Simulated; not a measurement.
# O4ClGdBi2, r2SCAN: a self-consistent calculation at fixed positions

Program: an electronic-structure code (development build), plane waves with its own PAW datasets. The cell is a known structure type with other elements put in, then strained and with its atoms displaced. It was generated, and needn't be a real material.

## Input

Lengths are in Å, energies in eV and positions fractional. Keys for the starting density, mixing and convergence are left out.

```yaml
crystal:
  lattice:
    - [3.848622, -0.085421, -0.077348]
    - [-0.085421, 3.946918, -0.073259]
    - [-0.182104, -0.172476, 9.119612]
  atoms:
    - { symbol: O, position: [0.461861, 0.98181, 0.853146] }
    - { symbol: O, position: [0.010364, 0.477727, 0.870477] }
    - { symbol: O, position: [0.526045, 0.993424, 0.177921] }
    - { symbol: O, position: [0.96967, 0.449504, 0.148095] }
    - { symbol: Cl, position: [0.994464, 0.967867, 0.490888] }
    - { symbol: Gd, position: [0.030622, 0.990131, 0.006972] }
    - { symbol: Bi, position: [0.493237, 0.54325, 0.73312] }
    - { symbol: Bi, position: [0.504967, 0.493435, 0.257903] }
kpoints:
  mp_grid: { grid: [5, 5, 2], shift: [0.5, 0.0, 0.5] }
magnetization:
  spin_polarized: false
scf:
  occupations: { method: fermi_dirac }
  lower_state_search: standard
hamiltonian:
  pseudopotentials: { kind: paw }
  xc: r2scan
basis:
  ecutwfc: 500
```

## Result

- Free energy: -37523.1871 eV per cell, -4690.3984 eV per atom (its zero depends on the PAW datasets)
- Energy extrapolated to zero smearing: -37523.1118 eV per cell
- Valence electrons: 79
- k-points at the start of the run: 25
- Spin: not polarised

Electrons near each atom are the smooth valence density's integral over a sphere (radii in Å: O 0.95, Cl 1.28, Gd 1.40, Bi 1.40). The spheres may overlap, only waves up to 11 Å⁻¹ are summed, and the values aren't ionic charges.

| Atom | Electrons |
|---|---|
| O 1 | 5.77 |
| O 2 | 5.70 |
| O 3 | 5.80 |
| O 4 | 5.79 |
| Cl 5 | 6.18 |
| Gd 6 | 15.91 |
| Bi 7 | 12.71 |
| Bi 8 | 12.92 |

Long-wave Fourier components of the smooth valence density, as its integral over the cell times exp(-iG·r), in electrons:

| h k l | d, Å | Re | Im |
|---|---|---|---|
| 0 0 1 | 9.109 | 21.6 | -2.24 |
| 0 0 2 | 4.554 | -9.04 | -0.56 |
| 0 1 0 | 3.942 | -1.64 | 2.42 |
| 1 0 0 | 3.843 | -2.22 | -2.10 |
| 0 1 -1 | 3.670 | 12.0 | -0.63 |
| 1 0 -1 | 3.595 | 6.99 | -1.99 |
| 0 1 1 | 3.567 | 4.43 | -2.05 |
| 1 0 1 | 3.490 | 13.3 | -2.80 |
| 0 1 -2 | 3.039 | 27.5 | -0.81 |
| 0 0 3 | 3.036 | -5.86 | 2.37 |
| 1 0 -2 | 2.999 | 29.2 | -2.01 |
| 0 1 2 | 2.925 | 25.2 | 0.52 |
| 1 0 2 | 2.879 | 32.8 | -2.25 |
| 1 -1 0 | 2.816 | 9.73 | 0.48 |

This state isn't known to be the ground state.
